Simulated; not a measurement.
# CH4, a composed functional: a self-consistent calculation at fixed positions

Program: an electronic-structure code (development build), plane waves with its own PAW datasets. The system is an isolated atom, molecule or cluster in a periodic box.

## Input

Lengths are in Å, energies in eV and positions fractional. Keys for the starting density, mixing and convergence are left out.

```yaml
crystal:
  lattice:
    - [10.826079, 0.0, 0.0]
    - [0.0, 10.502558, 0.0]
    - [0.0, 0.0, 10.799061]
  atoms:
    - { symbol: C, position: [0.512924658, 0.496175396, 0.490500061], spin: 1.0 }
    - { symbol: H, position: [0.525484688, 0.419782206, 0.432646419] }
    - { symbol: H, position: [0.547657733, 0.580217794, 0.449979076] }
    - { symbol: H, position: [0.422792539, 0.502921351, 0.52725853] }
    - { symbol: H, position: [0.577207461, 0.473814448, 0.567353581] }
kpoints:
  mp_grid: { grid: [1, 1, 1], shift: [0.0, 0.0, 0.0] }
magnetization:
  spin_polarized: true
scf:
  occupations: { method: fermi_dirac }
hamiltonian:
  pseudopotentials: { kind: paw }
  xc:
    exchange: { pbe: { weight: 1.0, kappa: 0.647, mu: 0.1861 } }
    correlation: lda
basis:
  ecutwfc: 420
total_charge: -1
```

## Result

- Free energy: -322.1874 eV per cell, -64.4375 eV per atom (its zero depends on the PAW datasets)
- Energy extrapolated to zero smearing: -322.1181 eV per cell
- Valence electrons: 9
- k-points at the start of the run: 1
- Spin: collinear, with every site's spin moment under 0.01 μB

Electrons near each atom are the smooth valence density's integral over a sphere (radii in Å: C 1.06, H 0.66). The spheres may overlap, only waves up to 11 Å⁻¹ are summed, and the values aren't ionic charges.

| Atom | Electrons |
|---|---|
| C 1 | 4.73 |
| H 2 | 0.96 |
| H 3 | 0.92 |
| H 4 | 0.92 |
| H 5 | 0.86 |

Long-wave Fourier components of the smooth valence density, as its integral over the cell times exp(-iG·r), in electrons:

| h k l | d, Å | Re | Im |
|---|---|---|---|
| 1 0 0 | 10.826 | -7.49 | 0.78 |
| 0 0 1 | 10.799 | -7.54 | -0.37 |
| 0 1 0 | 10.503 | -7.51 | -0.24 |
| 1 0 1 | 7.646 | 7.01 | -0.26 |
| 1 0 -1 | 7.646 | 6.91 | -1.07 |
| 1 1 0 | 7.538 | 6.95 | -0.44 |
| 1 -1 0 | 7.538 | 6.91 | -0.89 |
| 0 1 1 | 7.529 | 7.00 | 0.46 |
| 0 1 -1 | 7.529 | 6.98 | -0.07 |
| 1 1 1 | 6.181 | -6.52 | 0.14 |
| 1 1 -1 | 6.181 | -6.45 | 0.67 |
| 1 -1 1 | 6.181 | -6.48 | 0.42 |
| 1 -1 -1 | 6.181 | -6.42 | 1.12 |
| 2 0 0 | 5.413 | 5.93 | -1.31 |

This state isn't known to be the ground state.
